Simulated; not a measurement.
# Mg2Tl2, r2SCAN: a self-consistent calculation at fixed positions

Program: an electronic-structure code (development build), plane waves with its own PAW datasets. The cell is strained, with displaced atoms. It was generated, and needn't be a real material.

## Input

Lengths are in Å, energies in eV and positions fractional. Keys for the starting density, mixing and convergence are left out.

```yaml
crystal:
  lattice:
    - [3.696662, 0.035549, -3.629603]
    - [0.03239, 3.595927, -0.003159]
    - [3.579505, 0.02923, 3.512446]
  atoms:
    - { symbol: Mg, position: [0.020915, 0.024815, 0.986644] }
    - { symbol: Mg, position: [0.495502, 0.006959, 0.480452] }
    - { symbol: Tl, position: [0.045809, 0.429545, 0.508765] }
    - { symbol: Tl, position: [0.545813, 0.52586, 0.995893] }
kpoints:
  mp_grid: { grid: [4, 5, 4], shift: [0.5, 0.0, 0.5] }
magnetization:
  spin_polarized: false
scf:
  occupations: { method: fermi_dirac, width: 0.0139 }
  lower_state_search: "off"
hamiltonian:
  pseudopotentials: { kind: paw }
  xc: r2scan
basis:
  ecutwfc: 500
```

## Result

- Free energy: -26769.8058 eV per cell, -6692.4514 eV per atom (its zero depends on the PAW datasets)
- Energy extrapolated to zero smearing: -26769.8051 eV per cell
- Valence electrons: 46
- k-points at the start of the run: 40
- Spin: not polarised

Electrons near each atom are the smooth valence density's integral over a sphere (radii in Å: Mg 1.40, Tl 1.40). The spheres may overlap, only waves up to 11 Å⁻¹ are summed, and the values aren't ionic charges.

| Atom | Electrons |
|---|---|
| Mg 1 | 8.82 |
| Mg 2 | 8.83 |
| Tl 3 | 11.42 |
| Tl 4 | 11.40 |

Long-wave Fourier components of the smooth valence density, as its integral over the cell times exp(-iG·r), in electrons:

| h k l | d, Å | Re | Im |
|---|---|---|---|
| 1 0 0 | 5.179 | -0.07 | -1.38 |
| 0 0 1 | 5.014 | 0.04 | 0.49 |
| 1 0 1 | 3.636 | -0.72 | 5.78 |
| 0 1 0 | 3.595 | -0.48 | -3.73 |
| 1 0 -1 | 3.570 | -0.85 | 2.10 |
| 1 1 0 | 2.973 | -0.89 | -5.96 |
| 0 1 1 | 2.938 | -0.44 | 2.44 |
| 1 -1 0 | 2.935 | 1.71 | 3.35 |
| 0 1 -1 | 2.906 | -0.81 | 3.95 |
| 2 0 0 | 2.590 | 22.6 | -7.59 |
| 1 1 1 | 2.580 | 23.9 | -2.40 |
| 1 1 -1 | 2.535 | 22.9 | -4.66 |
| 1 -1 1 | 2.534 | 22.3 | -2.50 |
| 1 -1 -1 | 2.531 | 22.8 | -5.02 |

This state isn't known to be the ground state.
